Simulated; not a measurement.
# Li4W2, a composed functional: a self-consistent calculation at fixed positions

Program: an electronic-structure code (development build), plane waves with its own PAW datasets. The cell is a known structure type with other elements put in, then strained and with its atoms displaced. It was generated, and needn't be a real material.

## Input

Lengths are in Å, energies in eV and positions fractional. Keys for the starting density, mixing and convergence are left out.

```yaml
crystal:
  lattice:
    - [3.386162, -0.02297, 0.061612]
    - [-0.02297, 3.598248, -0.042597]
    - [0.114328, -0.079043, 6.443824]
  atoms:
    - { symbol: Li, position: [0.76148, 0.241817, 0.002813] }
    - { symbol: Li, position: [0.256209, 0.749868, 0.997438] }
    - { symbol: Li, position: [0.242335, 0.248631, 0.352154] }
    - { symbol: Li, position: [0.74174, 0.741179, 0.6519] }
    - { symbol: W, position: [0.261598, 0.240981, 0.724919] }
    - { symbol: W, position: [0.757707, 0.76676, 0.285375] }
kpoints:
  mp_grid: { grid: [4, 3, 2], shift: [0, 0, 0] }
magnetization:
  spin_polarized: false
scf:
  occupations: { method: fermi_dirac }
hamiltonian:
  pseudopotentials: { kind: paw }
  xc:
    exchange: pbe
    correlation: pbe
    exx: { coeff: 0.147, omega: 0.114 }
basis:
  ecutwfc: 420
```

## Result

The hybrid ran on the mesh above. Its free energy and density were then corrected to a 5×5×3 mesh, by adding the change that a PBE run showed between the two meshes.

- Free energy: -21578.9414 eV per cell, -3596.4902 eV per atom (its zero depends on the PAW datasets)
- Valence electrons: 40
- k-points at the start of the run: 14
- Spin: not polarised

Electrons near each atom are the smooth valence density's integral over a sphere (radii in Å: Li 1.40, W 1.40). The spheres may overlap, only waves up to 11 Å⁻¹ are summed, and the values aren't ionic charges.

| Atom | Electrons |
|---|---|
| Li 1 | 3.50 |
| Li 2 | 3.49 |
| Li 3 | 3.62 |
| Li 4 | 3.64 |
| W 5 | 12.20 |
| W 6 | 12.19 |

Long-wave Fourier components of the smooth valence density, as its integral over the cell times exp(-iG·r), in electrons:

| h k l | d, Å | Re | Im |
|---|---|---|---|
| 0 0 1 | 6.439 | -2.37 | 0.18 |
| 0 1 0 | 3.597 | 1.44 | -0.03 |
| 1 0 0 | 3.384 | -0.16 | 0.00 |
| 0 0 2 | 3.220 | -11.9 | 0.97 |
| 0 1 -1 | 3.173 | -11.9 | 0.03 |
| 0 1 1 | 3.109 | 11.4 | -0.88 |
| 1 0 1 | 3.041 | 11.4 | -1.47 |
| 1 0 -1 | 2.953 | -10.8 | 0.59 |
| 1 -1 0 | 2.481 | 11.1 | -0.07 |
| 1 1 0 | 2.450 | -10.9 | 0.56 |
| 0 1 -2 | 2.428 | 0.33 | -0.03 |
| 1 0 2 | 2.375 | -0.56 | 0.56 |
| 0 1 2 | 2.371 | -1.57 | 0.43 |
| 1 -1 1 | 2.348 | -6.08 | 0.32 |

This state isn't known to be the ground state.
